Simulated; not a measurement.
# Li3In2, r2SCAN: a self-consistent calculation at fixed positions

Program: an electronic-structure code (development build), plane waves with its own PAW datasets. The cell matches entry 7221246 of the Crystallography Open Database, at 0.970 times its volume per atom.

## Input

Lengths are in Å, energies in eV and positions fractional. Keys for the starting density, mixing and convergence are left out.

```yaml
crystal:
  lattice:
    - [2.35033595, 1.35696755, 4.86435389]
    - [-2.35033595, 1.35696755, 4.86435389]
    - [0.0, -2.7139351, 4.86435389]
  atoms:
    - { symbol: Li, position: [0.0, 0.0, 0.0] }
    - { symbol: Li, position: [0.399, 0.399, 0.399] }
    - { symbol: Li, position: [0.601, 0.601, 0.601] }
    - { symbol: In, position: [0.7946, 0.7946, 0.7946] }
    - { symbol: In, position: [0.2054, 0.2054, 0.2054] }
kpoints:
  mp_grid: { grid: [5, 5, 5], shift: [0.0, 0.0, 0.0] }
magnetization:
  spin_polarized: false
scf:
  occupations: { method: gaussian, width: 0.0278 }
  lower_state_search: "off"
hamiltonian:
  pseudopotentials: { kind: paw }
  xc: r2scan
basis:
  ecutwfc: 500
```

## Result

- Free energy: -11840.9001 eV per cell, -2368.1800 eV per atom (its zero depends on the PAW datasets)
- Energy extrapolated to zero smearing: -11840.9000 eV per cell
- Valence electrons: 35
- k-points at the start of the run: 19
- Spin: not polarised

Electrons near each atom are the smooth valence density's integral over a sphere (radii in Å: Li 1.40, In 1.40). The spheres may overlap, only waves up to 11 Å⁻¹ are summed, and the values aren't ionic charges.

| Atom | Electrons |
|---|---|
| Li 1 | 2.56 |
| Li 2 | 2.67 |
| Li 3 | 2.67 |
| In 4 | 11.53 |
| In 5 | 11.53 |

Long-wave Fourier components of the smooth valence density, as its integral over the cell times exp(-iG·r), in electrons:

| h k l | d, Å | Re | Im |
|---|---|---|---|
| 1 1 1 | 4.864 | -11.4 | 0.00 |
| 1 0 0 | 3.921 | 3.80 | 0.00 |
| 0 1 0 | 3.921 | 3.80 | 0.00 |
| 0 0 1 | 3.921 | 3.80 | 0.00 |
| 1 0 1 | 3.555 | -11.5 | 0.00 |
| 0 1 1 | 3.555 | -11.5 | 0.00 |
| 1 1 0 | 3.555 | -11.5 | 0.00 |
| 1 1 2 | 2.717 | 4.84 | 0.00 |
| 1 2 1 | 2.717 | 4.84 | 0.00 |
| 2 1 1 | 2.717 | 4.84 | 0.00 |
| 2 2 2 | 2.432 | 0.35 | 0.00 |
| 2 1 2 | 2.372 | 16.4 | 0.00 |
| 1 2 2 | 2.372 | 16.4 | 0.00 |
| 2 2 1 | 2.372 | 16.4 | 0.00 |

This state isn't known to be the ground state.
